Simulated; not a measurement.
# SbNi2Cu, PBE: a self-consistent calculation at fixed positions

Program: an electronic-structure code (development build), plane waves with its own PAW datasets. The cell is a known structure type with other elements put in, then strained and with its atoms displaced. It was generated, and needn't be a real material.

## Input

Lengths are in Å, energies in eV and positions fractional. Keys for the starting density, mixing and convergence are left out.

```yaml
crystal:
  lattice:
    - [0.036748, 2.946718, 2.912313]
    - [2.891818, 0.010611, 2.938451]
    - [2.874655, 2.955693, 0.027774]
  atoms:
    - { symbol: Sb, position: [0.475658, 0.524701, 0.480527] }
    - { symbol: Ni, position: [0.260511, 0.230139, 0.259698] }
    - { symbol: Ni, position: [0.752948, 0.783471, 0.719417] }
    - { symbol: Cu, position: [0.988303, 0.005469, 0.010988] }
kpoints:
  mp_grid: { grid: [5, 5, 5], shift: [0.5, 0.5, 0.5] }
magnetization:
  spin_polarized: false
scf:
  occupations: { method: fermi_dirac }
  lower_state_search: "off"
hamiltonian:
  pseudopotentials: { kind: paw }
  xc: pbe
basis:
  ecutwfc: 420
```

## Result

- Free energy: -24789.0000 eV per cell, -6197.2500 eV per atom (its zero depends on the PAW datasets)
- Energy extrapolated to zero smearing: -24788.9709 eV per cell
- Valence electrons: 70
- k-points at the start of the run: 63
- Spin: not polarised

Electrons near each atom are the smooth valence density's integral over a sphere (radii in Å: Sb 1.40, Ni 1.38, Cu 1.40). The spheres may overlap, only waves up to 11 Å⁻¹ are summed, and the values aren't ionic charges.

| Atom | Electrons |
|---|---|
| Sb 1 | 13.56 |
| Ni 2 | 18.11 |
| Ni 3 | 18.10 |
| Cu 4 | 18.95 |

Long-wave Fourier components of the smooth valence density, as the integral over the cell of the density times exp(-iG·r), in electrons:

| h k l | d, Å | Re | Im |
|---|---|---|---|
| 1 1 1 | 3.386 | 5.17 | -1.62 |
| 0 1 0 | 3.369 | 10.5 | 0.77 |
| 0 0 1 | 3.342 | 2.03 | -2.47 |
| 1 0 0 | 3.328 | 5.02 | -0.31 |
| 1 0 1 | 2.946 | -3.92 | 1.84 |
| 1 1 0 | 2.911 | -3.54 | 2.83 |
| 0 1 1 | 2.864 | -3.97 | -2.38 |
| 2 1 1 | 2.071 | 39.1 | 0.81 |
| 0 1 -1 | 2.070 | 38.0 | -3.48 |
| 1 2 1 | 2.061 | 38.7 | -2.27 |
| 1 1 2 | 2.061 | 38.8 | 1.28 |
| 1 -1 0 | 2.047 | 38.2 | 3.06 |
| 1 0 -1 | 2.023 | 38.2 | -0.46 |
| 2 1 2 | 1.776 | 3.11 | -2.22 |

This state isn't known to be the ground state. Spin polarisation was switched off, and a magnetic state may lie much lower.
